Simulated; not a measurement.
# HoClBr4Bi2, LDA: a self-consistent calculation at fixed positions

Program: an electronic-structure code (development build), plane waves with its own PAW datasets. The cell is a known structure type with other elements put in, then strained and with its atoms displaced. It was generated, and needn't be a real material.

## Input

Lengths are in Å, energies in eV and positions fractional. Keys for the starting density, mixing and convergence are left out.

```yaml
crystal:
  lattice:
    - [4.496433, 0.001509, -0.005779]
    - [0.001509, 4.496099, -0.006718]
    - [-0.013339, -0.015506, 10.37906]
  atoms:
    - { symbol: Ho, position: [0.039471, 0.984761, 0.993175] }
    - { symbol: Cl, position: [0.983272, 0.996004, 0.497955] }
    - { symbol: Br, position: [0.510101, 0.010046, 0.845139] }
    - { symbol: Br, position: [0.066015, 0.494228, 0.837435] }
    - { symbol: Br, position: [0.496315, 0.99768, 0.149121] }
    - { symbol: Br, position: [0.917875, 0.515728, 0.140199] }
    - { symbol: Bi, position: [0.5298, 0.532391, 0.733174] }
    - { symbol: Bi, position: [0.506615, 0.477962, 0.266634] }
kpoints:
  mp_grid: { grid: [4, 4, 2], shift: [0.0, 0.0, 0.0] }
magnetization:
  spin_polarized: false
scf:
  occupations: { method: fermi_dirac, width: 0.0122 }
  lower_state_search: "off"
hamiltonian:
  pseudopotentials: { kind: paw }
  xc: lda
basis:
  ecutwfc: 420
```

## Result

- Free energy: -47086.5289 eV per cell, -5885.8161 eV per atom (its zero depends on the PAW datasets)
- Energy extrapolated to zero smearing: -47086.5119 eV per cell
- Valence electrons: 86
- k-points at the start of the run: 20
- Spin: not polarised

Electrons near each atom are the smooth valence density's integral over a sphere (radii in Å: Ho 1.40, Cl 1.28, Br 1.40, Bi 1.40). The spheres may overlap, only waves up to 11 Å⁻¹ are summed, and the values aren't ionic charges.

| Atom | Electrons |
|---|---|
| Ho 1 | 19.37 |
| Cl 2 | 6.06 |
| Br 3 | 6.50 |
| Br 4 | 6.52 |
| Br 5 | 6.47 |
| Br 6 | 6.55 |
| Bi 7 | 13.16 |
| Bi 8 | 13.14 |

Long-wave Fourier components of the smooth valence density, as its integral over the cell times exp(-iG·r), in electrons:

| h k l | d, Å | Re | Im |
|---|---|---|---|
| 0 0 1 | 10.379 | 25.2 | 1.42 |
| 0 0 2 | 5.189 | -5.95 | 1.03 |
| 1 0 0 | 4.496 | -0.96 | -0.53 |
| 0 1 0 | 4.496 | 0.67 | 2.52 |
| 0 1 -1 | 4.130 | 16.1 | 0.99 |
| 1 0 -1 | 4.130 | 10.9 | -5.41 |
| 1 0 1 | 4.122 | 13.9 | -3.10 |
| 0 1 1 | 4.121 | 10.5 | 1.91 |
| 0 0 3 | 3.460 | 2.48 | -0.02 |
| 0 1 -2 | 3.403 | 34.7 | -0.55 |
| 1 0 -2 | 3.403 | 32.8 | -6.19 |
| 1 0 2 | 3.394 | 39.0 | -3.61 |
| 0 1 2 | 3.393 | 37.0 | 2.60 |
| 1 1 0 | 3.180 | 21.9 | -3.91 |

This state isn't known to be the ground state.
